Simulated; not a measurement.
# Sc10V6, r2SCAN: a self-consistent calculation at fixed positions

Program: an electronic-structure code (development build), plane waves with its own PAW datasets. The cell is a known structure type with other elements put in, at an estimated volume. It was generated, and needn't be a real material.

## Input

Lengths are in Å, energies in eV and positions fractional. Keys for the starting density, mixing and convergence are left out.

```yaml
crystal:
  lattice:
    - [7.632879, 0.0, 0.0]
    - [-3.81644, 6.61027, 0.0]
    - [0.0, 0.0, 5.551349]
  atoms:
    - { symbol: Sc, position: [0.3333, 0.6667, 0.0] }
    - { symbol: Sc, position: [0.6666, 0.3333, 0.5] }
    - { symbol: Sc, position: [0.6667, 0.3333, 0.0] }
    - { symbol: Sc, position: [0.3334, 0.6667, 0.5] }
    - { symbol: V, position: [0.606, 0.0, 0.25] }
    - { symbol: V, position: [0.606, 0.606, 0.75] }
    - { symbol: V, position: [0.0, 0.606, 0.25] }
    - { symbol: V, position: [0.394, 0.0, 0.75] }
    - { symbol: V, position: [0.394, 0.394, 0.25] }
    - { symbol: V, position: [0.0, 0.394, 0.75] }
    - { symbol: Sc, position: [0.24, 0.0, 0.25] }
    - { symbol: Sc, position: [0.24, 0.24, 0.75] }
    - { symbol: Sc, position: [0.0, 0.24, 0.25] }
    - { symbol: Sc, position: [0.76, 0.0, 0.75] }
    - { symbol: Sc, position: [0.76, 0.76, 0.25] }
    - { symbol: Sc, position: [0.0, 0.76, 0.75] }
kpoints:
  mp_grid: { grid: [3, 3, 3], shift: [0.0, 0.0, 0.5] }
magnetization:
  spin_polarized: false
scf:
  occupations: { method: gaussian, width: 0.0574 }
  lower_state_search: "off"
hamiltonian:
  pseudopotentials: { kind: paw }
  xc: r2scan
basis:
  ecutwfc: 500
```

## Result

- Free energy: -38899.0540 eV per cell, -2431.1909 eV per atom (its zero depends on the PAW datasets)
- Energy extrapolated to zero smearing: -38899.0234 eV per cell
- Valence electrons: 188
- k-points at the start of the run: 10
- Spin: not polarised

Electrons near each atom are the smooth valence density's integral over a sphere (radii in Å: Sc 1.40, V 1.40). The spheres may overlap, only waves up to 11 Å⁻¹ are summed, and the values aren't ionic charges.

| Atom | Electrons |
|---|---|
| Sc 1 | 9.96 |
| Sc 2 | 9.96 |
| Sc 3 | 9.96 |
| Sc 4 | 9.96 |
| V 5 | 12.28 |
| V 6 | 12.28 |
| V 7 | 12.28 |
| V 8 | 12.28 |
| V 9 | 12.28 |
| V 10 | 12.28 |
| Sc 11 | 9.74 |
| Sc 12 | 9.74 |
| Sc 13 | 9.74 |
| Sc 14 | 9.74 |
| Sc 15 | 9.74 |
| Sc 16 | 9.74 |

Long-wave Fourier components of the smooth valence density, as its integral over the cell times exp(-iG·r), in electrons:

| h k l | d, Å | Re | Im |
|---|---|---|---|
| 0 1 0 | 6.610 | -11.1 | 0.00 |
| 1 0 0 | 6.610 | -11.1 | 0.00 |
| 1 -1 0 | 6.610 | -11.1 | 0.00 |
| 1 1 0 | 3.816 | -8.81 | 0.00 |
| 1 -2 0 | 3.816 | -8.81 | 0.00 |
| 2 -1 0 | 3.816 | -8.81 | 0.00 |
| 0 2 0 | 3.305 | -1.02 | 0.00 |
| 2 0 0 | 3.305 | -1.00 | 0.00 |
| 2 -2 0 | 3.305 | -1.00 | 0.00 |
| 1 1 1 | 3.145 | 13.4 | 0.00 |
| 1 1 -1 | 3.145 | -13.4 | 0.00 |
| 1 -2 1 | 3.145 | 13.4 | 0.00 |
| 1 -2 -1 | 3.145 | -13.4 | 0.00 |
| 2 -1 1 | 3.145 | -13.4 | 0.00 |

This state isn't known to be the ground state.
